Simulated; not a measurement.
# OHCl, a composed functional: a self-consistent calculation at fixed positions

Program: an electronic-structure code (development build), plane waves with its own PAW datasets. The system is an isolated atom, molecule or cluster in a periodic box.

## Input

Lengths are in Å, energies in eV and positions fractional. Keys for the starting density, mixing and convergence are left out.

```yaml
crystal:
  lattice:
    - [13.659142, 0.0, 0.0]
    - [0.0, 12.699644, 0.0]
    - [0.0, 0.0, 12.759897]
  atoms:
    - { symbol: O, position: [0.508873703, 0.472368919, 0.462228755] }
    - { symbol: H, position: [0.568201934, 0.464421752, 0.50498408] }
    - { symbol: Cl, position: [0.431798066, 0.535578248, 0.537771245] }
kpoints:
  mp_grid: { grid: [1, 1, 1], shift: [0.0, 0.0, 0.0] }
magnetization:
  spin_polarized: false
scf:
  occupations: { method: fermi_dirac }
  lower_state_search: "off"
hamiltonian:
  pseudopotentials: { kind: paw }
  xc: { exchange: r2scan, correlation: pbe }
basis:
  ecutwfc: 500
```

## Result

- Free energy: -1666.3129 eV per cell, -555.4376 eV per atom (its zero depends on the PAW datasets)
- Energy extrapolated to zero smearing: -1666.3129 eV per cell
- Valence electrons: 14
- k-points at the start of the run: 1
- Spin: not polarised

Electrons near each atom are the smooth valence density's integral over a sphere (radii in Å: O 0.95, H 0.66, Cl 1.28). The spheres may overlap, only waves up to 11 Å⁻¹ are summed, and the values aren't ionic charges.

| Atom | Electrons |
|---|---|
| O 1 | 5.89 |
| H 2 | 1.02 |
| Cl 3 | 6.54 |

Long-wave Fourier components of the smooth valence density, as its integral over the cell times exp(-iG·r), in electrons:

| h k l | d, Å | Re | Im |
|---|---|---|---|
| 1 0 0 | 13.659 | -13.0 | -2.20 |
| 0 0 1 | 12.760 | -13.2 | 0.15 |
| 0 1 0 | 12.700 | -13.3 | 0.28 |
| 1 0 1 | 9.324 | 12.9 | 2.04 |
| 1 0 -1 | 9.324 | 11.5 | 2.03 |
| 1 1 0 | 9.301 | 13.0 | 1.90 |
| 1 -1 0 | 9.301 | 11.6 | 2.18 |
| 0 1 1 | 9.001 | 12.0 | -0.34 |
| 0 1 -1 | 9.001 | 13.1 | -0.14 |
| 1 1 1 | 7.516 | -12.4 | -1.72 |
| 1 1 -1 | 7.516 | -12.1 | -1.84 |
| 1 -1 1 | 7.516 | -12.1 | -2.15 |
| 1 -1 -1 | 7.516 | -9.75 | -1.85 |
| 2 0 0 | 6.830 | 10.3 | 3.47 |

This state isn't known to be the ground state.
